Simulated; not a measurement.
# Sb3O6, r2SCAN: a self-consistent calculation at fixed positions

Program: an electronic-structure code (development build), plane waves with its own PAW datasets. The cell is a known structure type with other elements put in, then strained and with its atoms displaced. It was generated, and needn't be a real material.

## Input

Lengths are in Å, energies in eV and positions fractional. Keys for the starting density, mixing and convergence are left out.

```yaml
crystal:
  lattice:
    - [5.242826, -0.029661, 0.019065]
    - [-2.6471, 4.501073, 0.041675]
    - [0.01827, 0.056665, 4.885039]
  atoms:
    - { symbol: Sb, position: [0.004133, 0.999656, 0.014986] }
    - { symbol: Sb, position: [0.360535, 0.680771, 0.485826] }
    - { symbol: Sb, position: [0.648567, 0.309146, 0.487305] }
    - { symbol: O, position: [0.33825, 0.970277, 0.282211] }
    - { symbol: O, position: [0.006466, 0.343197, 0.311526] }
    - { symbol: O, position: [0.647023, 0.637086, 0.276451] }
    - { symbol: O, position: [0.006135, 0.621213, 0.69809] }
    - { symbol: O, position: [0.572585, 0.974493, 0.729015] }
    - { symbol: O, position: [0.399134, 0.370915, 0.72483] }
kpoints:
  mp_grid: { grid: [4, 4, 4], shift: [0.0, 0.0, 0.0] }
magnetization:
  spin_polarized: false
scf:
  occupations: { method: cold, width: 0.0258 }
  lower_state_search: "off"
hamiltonian:
  pseudopotentials: { kind: paw }
  xc: r2scan
basis:
  ecutwfc: 500
```

## Result

- Free energy: -22902.3214 eV per cell, -2544.7024 eV per atom (its zero depends on the PAW datasets)
- Energy extrapolated to zero smearing: -22902.3214 eV per cell
- Valence electrons: 81
- k-points at the start of the run: 36
- Spin: not polarised

Electrons near each atom are the smooth valence density's integral over a sphere (radii in Å: Sb 1.40, O 0.95). The spheres may overlap, only waves up to 11 Å⁻¹ are summed, and the values aren't ionic charges.

| Atom | Electrons |
|---|---|
| Sb 1 | 12.77 |
| Sb 2 | 14.49 |
| Sb 3 | 14.17 |
| O 4 | 5.91 |
| O 5 | 5.81 |
| O 6 | 5.86 |
| O 7 | 5.78 |
| O 8 | 5.91 |
| O 9 | 5.83 |

Long-wave Fourier components of the smooth valence density, as the integral over the cell of the density times exp(-iG·r), in electrons:

| h k l | d, Å | Re | Im |
|---|---|---|---|
| 0 0 1 | 4.884 | -18.9 | -2.67 |
| 1 -1 0 | 4.549 | -3.70 | -0.78 |
| 1 0 0 | 4.504 | -6.96 | -1.40 |
| 0 1 0 | 4.485 | -1.03 | 1.00 |
| 0 1 1 | 3.342 | 18.6 | -0.79 |
| 1 0 1 | 3.341 | 20.2 | -2.60 |
| 1 -1 -1 | 3.337 | 18.8 | 1.20 |
| 1 -1 1 | 3.320 | 21.3 | -2.71 |
| 1 0 -1 | 3.281 | 19.2 | 2.41 |
| 0 1 -1 | 3.266 | 17.7 | 1.52 |
| 2 -1 0 | 2.621 | 12.9 | 1.21 |
| 1 -2 0 | 2.610 | 10.5 | -0.36 |
| 1 1 0 | 2.584 | 11.8 | -3.08 |
| 0 0 2 | 2.442 | 1.48 | 2.07 |

This state isn't known to be the ground state.
